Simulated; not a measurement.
# Fe2Sb2, PBE: a self-consistent calculation at fixed positions

Program: an electronic-structure code (development build), plane waves with its own PAW datasets. The cell is a known structure type with other elements put in, at an estimated volume. It was generated, and needn't be a real material.

## Input

Lengths are in Å, energies in eV and positions fractional. Keys for the starting density, mixing and convergence are left out.

```yaml
crystal:
  lattice:
    - [5.43793458, 2.71896729, 2.71896729]
    - [2.71896729, 5.43793458, 2.71896729]
    - [2.71896729, 2.71896729, 5.43793458]
  atoms:
    - { symbol: Fe, position: [0.0, 0.0, 0.0], spin: 4.0 }
    - { symbol: Fe, position: [0.5, 0.5, 0.5], spin: 4.0 }
    - { symbol: Sb, position: [0.25, 0.25, 0.25] }
    - { symbol: Sb, position: [0.75, 0.75, 0.75] }
kpoints:
  mp_grid: { grid: [6, 6, 6], shift: [0.5, 0.5, 0.5] }
magnetization:
  spin_polarized: true
scf:
  occupations: { method: fermi_dirac, width: 0.0293 }
hamiltonian:
  pseudopotentials: { kind: paw }
  xc: pbe
basis:
  ecutwfc: 420
```

## Result

- Free energy: -21928.1560 eV per cell, -5482.0390 eV per atom (its zero depends on the PAW datasets)
- Energy extrapolated to zero smearing: -21928.1451 eV per cell
- Valence electrons: 62
- k-points at the start of the run: 28
- Spin: collinear
- Total spin moment of the cell: about 5.1 μB

Electrons near each atom are the smooth valence density's integral over a sphere (radii in Å: Fe 1.40, Sb 1.40). The spheres may overlap, only waves up to 11 Å⁻¹ are summed, and the values aren't ionic charges. The spin moments are the program's own, from other spheres that don't overlap.

| Atom | Electrons | Spin moment, μB |
|---|---|---|
| Fe 1 | 15.43 | 2.59 |
| Fe 2 | 15.43 | 2.59 |
| Sb 3 | 13.20 | -0.04 |
| Sb 4 | 13.20 | -0.04 |

Long-wave Fourier components of the smooth valence density, as its integral over the cell times exp(-iG·r), in electrons:

| h k l | d, Å | Re | Im |
|---|---|---|---|
| 0 1 1 | 3.140 | 4.99 | 0.00 |
| 1 0 1 | 3.140 | 4.99 | 0.00 |
| 1 1 0 | 3.140 | 4.99 | 0.00 |
| 2 2 2 | 3.140 | 4.99 | 0.00 |
| 1 1 2 | 2.719 | 37.6 | 0.00 |
| 1 2 1 | 2.719 | 37.6 | 0.00 |
| 2 1 1 | 2.719 | 37.6 | 0.00 |
| 3 2 3 | 1.923 | 27.3 | 0.00 |
| 0 1 -1 | 1.923 | 27.3 | 0.00 |
| 1 0 -1 | 1.923 | 27.3 | 0.00 |
| 1 -1 0 | 1.923 | 27.3 | 0.00 |
| 2 3 3 | 1.923 | 27.3 | 0.00 |
| 3 3 2 | 1.923 | 27.3 | 0.00 |
| 3 4 3 | 1.640 | 4.54 | 0.00 |

This state isn't known to be the ground state.
